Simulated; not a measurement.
# Sc2Au2Si2B, a composed functional: a self-consistent calculation at fixed positions

Program: an electronic-structure code (development build), plane waves with its own PAW datasets. The cell is a crystal's, with a point defect. It was generated, and needn't be a real material.

## Input

Lengths are in Å, energies in eV and positions fractional. Keys for the starting density, mixing and convergence are left out.

```yaml
crystal:
  lattice:
    - [4.254769, 0.070153, -0.064334]
    - [-2.06663, 3.799279, -0.013003]
    - [-0.103908, -0.084242, 7.026018]
  atoms:
    - { symbol: Sc, position: [0.001428, 0.013255, 0.497762] }
    - { symbol: Au, position: [0.669923, 0.326714, 0.2104] }
    - { symbol: Au, position: [0.682471, 0.35818, 0.787259] }
    - { symbol: Sc, position: [0.989518, 0.994297, 0.004703] }
    - { symbol: Si, position: [0.335047, 0.685525, 0.298479] }
    - { symbol: Si, position: [0.324872, 0.671302, 0.703366] }
    - { symbol: B, position: [0.279426, 0.630778, 0.964783] }
kpoints:
  mp_grid: { grid: [5, 5, 3], shift: [0.5, 0.5, 0.0] }
magnetization:
  spin_polarized: false
scf:
  occupations: { method: fermi_dirac }
  lower_state_search: "off"
hamiltonian:
  pseudopotentials: { kind: paw }
  xc:
    exchange: { pbe: { weight: 1.0, kappa: 1.083, mu: 0.1496 } }
    correlation: { pbe: { weight: 1.0, beta: 0.0491 } }
basis:
  ecutwfc: 420
```

## Result

- Free energy: -31752.8403 eV per cell, -4536.1200 eV per atom (its zero depends on the PAW datasets)
- Energy extrapolated to zero smearing: -31752.7835 eV per cell
- Valence electrons: 71
- k-points at the start of the run: 38
- Spin: not polarised

Electrons near each atom are the smooth valence density's integral over a sphere (radii in Å: Sc 1.40, Au 1.40, Si 1.40, B 1.15). The spheres may overlap, only waves up to 11 Å⁻¹ are summed, and the values aren't ionic charges.

| Atom | Electrons |
|---|---|
| Sc 1 | 9.50 |
| Au 2 | 18.00 |
| Au 3 | 18.01 |
| Sc 4 | 9.67 |
| Si 5 | 3.43 |
| Si 6 | 3.80 |
| B 7 | 2.85 |

Long-wave Fourier components of the smooth valence density, as its integral over the cell times exp(-iG·r), in electrons:

| h k l | d, Å | Re | Im |
|---|---|---|---|
| 0 0 1 | 7.022 | 8.93 | 0.21 |
| 0 1 0 | 3.832 | -3.02 | -18.9 |
| 1 0 0 | 3.769 | 0.51 | 20.2 |
| 1 -1 0 | 3.669 | -2.07 | -18.5 |
| 0 0 2 | 3.511 | -10.2 | 0.22 |
| 0 1 -1 | 3.397 | -2.43 | -1.10 |
| 1 0 -1 | 3.374 | -2.60 | 4.58 |
| 0 1 1 | 3.332 | -5.51 | -6.55 |
| 1 -1 -1 | 3.271 | -3.90 | -5.55 |
| 1 0 1 | 3.271 | -2.60 | 5.52 |
| 1 -1 1 | 3.233 | -2.97 | -4.06 |
| 0 1 -2 | 2.619 | 21.9 | 15.6 |
| 1 0 -2 | 2.618 | 18.9 | -16.0 |
| 0 1 2 | 2.560 | 19.1 | 13.1 |

This state isn't known to be the ground state.
